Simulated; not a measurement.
# Au2Sn2, a composed functional: a self-consistent calculation at fixed positions

Program: an electronic-structure code (development build), plane waves with its own PAW datasets. The cell is a known structure type with other elements put in, then strained and with its atoms displaced. It was generated, and needn't be a real material.

## Input

Lengths are in Å, energies in eV and positions fractional. Keys for the starting density, mixing and convergence are left out.

```yaml
crystal:
  lattice:
    - [4.527313, -0.011021, 0.007683]
    - [-2.273201, 3.945272, 6.2e-05]
    - [0.009326, 0.005471, 5.435834]
  atoms:
    - { symbol: Au, position: [0.980685, 0.914577, 0.009032] }
    - { symbol: Au, position: [0.974201, 0.968888, 0.435363] }
    - { symbol: Sn, position: [0.33837, 0.680517, 0.283783] }
    - { symbol: Sn, position: [0.665688, 0.26131, 0.72837] }
kpoints:
  mp_grid: { grid: [5, 5, 4], shift: [0.5, 0.5, 0.0] }
magnetization:
  spin_polarized: false
scf:
  occupations: { method: fermi_dirac, width: 0.0399 }
  lower_state_search: "off"
hamiltonian:
  pseudopotentials: { kind: paw }
  xc: { exchange: { rpbe: 0.25, pbe: 0.75 }, correlation: lda }
basis:
  ecutwfc: 420
```

## Result

- Free energy: -38657.1518 eV per cell, -9664.2880 eV per atom (its zero depends on the PAW datasets)
- Energy extrapolated to zero smearing: -38657.1473 eV per cell
- Valence electrons: 66
- k-points at the start of the run: 51
- Spin: not polarised

Electrons near each atom are the smooth valence density's integral over a sphere (radii in Å: Au 1.40, Sn 1.40). The spheres may overlap, only waves up to 11 Å⁻¹ are summed, and the values aren't ionic charges.

| Atom | Electrons |
|---|---|
| Au 1 | 18.07 |
| Au 2 | 18.19 |
| Sn 3 | 12.30 |
| Sn 4 | 12.14 |

Long-wave Fourier components of the smooth valence density, as its integral over the cell times exp(-iG·r), in electrons:

| h k l | d, Å | Re | Im |
|---|---|---|---|
| 0 0 1 | 5.436 | -2.67 | -7.18 |
| 0 1 0 | 3.940 | 21.3 | 9.13 |
| 1 -1 0 | 3.934 | 13.6 | -3.54 |
| 1 0 0 | 3.917 | 17.9 | 4.14 |
| 0 1 1 | 3.193 | 17.7 | 1.20 |
| 1 -1 1 | 3.190 | 13.3 | -13.4 |
| 0 1 -1 | 3.187 | -17.0 | 6.06 |
| 1 0 1 | 3.184 | -11.0 | -5.20 |
| 1 -1 -1 | 3.184 | -9.47 | 2.44 |
| 1 0 -1 | 3.172 | 16.1 | 5.56 |
| 0 0 2 | 2.718 | 4.04 | 7.64 |
| 1 -2 0 | 2.277 | 23.2 | -12.9 |
| 1 1 0 | 2.267 | 26.3 | 10.2 |
| 2 -1 0 | 2.264 | 28.2 | -3.83 |

This state isn't known to be the ground state.
